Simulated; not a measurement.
# Br6Fe2, a composed functional: a self-consistent calculation at fixed positions

Program: an electronic-structure code (development build), plane waves with its own PAW datasets. The cell is a known structure type with other elements put in, at an estimated volume. It was generated, and needn't be a real material.

## Input

Lengths are in Å, energies in eV and positions fractional. Keys for the starting density, mixing and convergence are left out.

```yaml
crystal:
  lattice:
    - [6.487814, 0.0, 0.0]
    - [-3.24390649, 5.61861192, 0.0]
    - [0.0, -3.7457379, 6.21605577]
  atoms:
    - { symbol: Br, position: [0.07748, 0.51329, 0.2339] }
    - { symbol: Br, position: [0.72061, 0.79809, 0.2339] }
    - { symbol: Br, position: [0.43581, 0.15642, 0.2339] }
    - { symbol: Br, position: [0.92252, 0.48671, 0.7661] }
    - { symbol: Br, position: [0.27939, 0.20191, 0.7661] }
    - { symbol: Br, position: [0.56419, 0.84358, 0.7661] }
    - { symbol: Fe, position: [0.33348, 0.66696, 0.00044] }
    - { symbol: Fe, position: [0.66652, 0.33304, 0.99956] }
kpoints:
  mp_grid: { grid: [4, 4, 3], shift: [0.0, 0.0, 0.0] }
magnetization:
  spin_polarized: false
scf:
  occupations: { method: fermi_dirac }
  lower_state_search: "off"
hamiltonian:
  pseudopotentials: { kind: paw }
  xc:
    exchange: { pbe: { weight: 1.0, kappa: 0.905, mu: 0.1023 } }
    correlation: { pbe: { weight: 1.0, beta: 0.077 } }
basis:
  ecutwfc: 420
```

## Result

- Free energy: -25160.5561 eV per cell, -3145.0695 eV per atom (its zero depends on the PAW datasets)
- Energy extrapolated to zero smearing: -25160.3384 eV per cell
- Valence electrons: 74
- k-points at the start of the run: 26
- Spin: not polarised

Electrons near each atom are the smooth valence density's integral over a sphere (radii in Å: Br 1.40, Fe 1.40). The spheres may overlap, only waves up to 11 Å⁻¹ are summed, and the values aren't ionic charges.

| Atom | Electrons |
|---|---|
| Br 1 | 5.97 |
| Br 2 | 5.97 |
| Br 3 | 5.97 |
| Br 4 | 5.97 |
| Br 5 | 5.97 |
| Br 6 | 5.97 |
| Fe 7 | 15.38 |
| Fe 8 | 15.38 |

Long-wave Fourier components of the smooth valence density, as its integral over the cell times exp(-iG·r), in electrons:

| h k l | d, Å | Re | Im |
|---|---|---|---|
| 0 0 1 | 6.216 | 32.6 | 0.00 |
| 0 1 -1 | 5.380 | -16.4 | 0.00 |
| 1 0 0 | 5.380 | -16.4 | 0.00 |
| 1 -1 0 | 5.380 | -16.4 | 0.00 |
| 0 1 0 | 4.812 | -15.0 | 0.00 |
| 1 0 -1 | 4.812 | -15.0 | 0.00 |
| 1 -1 1 | 4.812 | -15.0 | 0.00 |
| 1 0 1 | 3.588 | -11.6 | 0.00 |
| 1 -1 -1 | 3.588 | -11.6 | 0.00 |
| 0 1 -2 | 3.588 | -11.6 | 0.00 |
| 1 1 -1 | 3.244 | 14.2 | 0.00 |
| 2 -1 0 | 3.244 | 14.2 | 0.00 |
| 1 -2 1 | 3.244 | 14.2 | 0.00 |
| 0 0 2 | 3.108 | 5.65 | 0.00 |

This state isn't known to be the ground state.
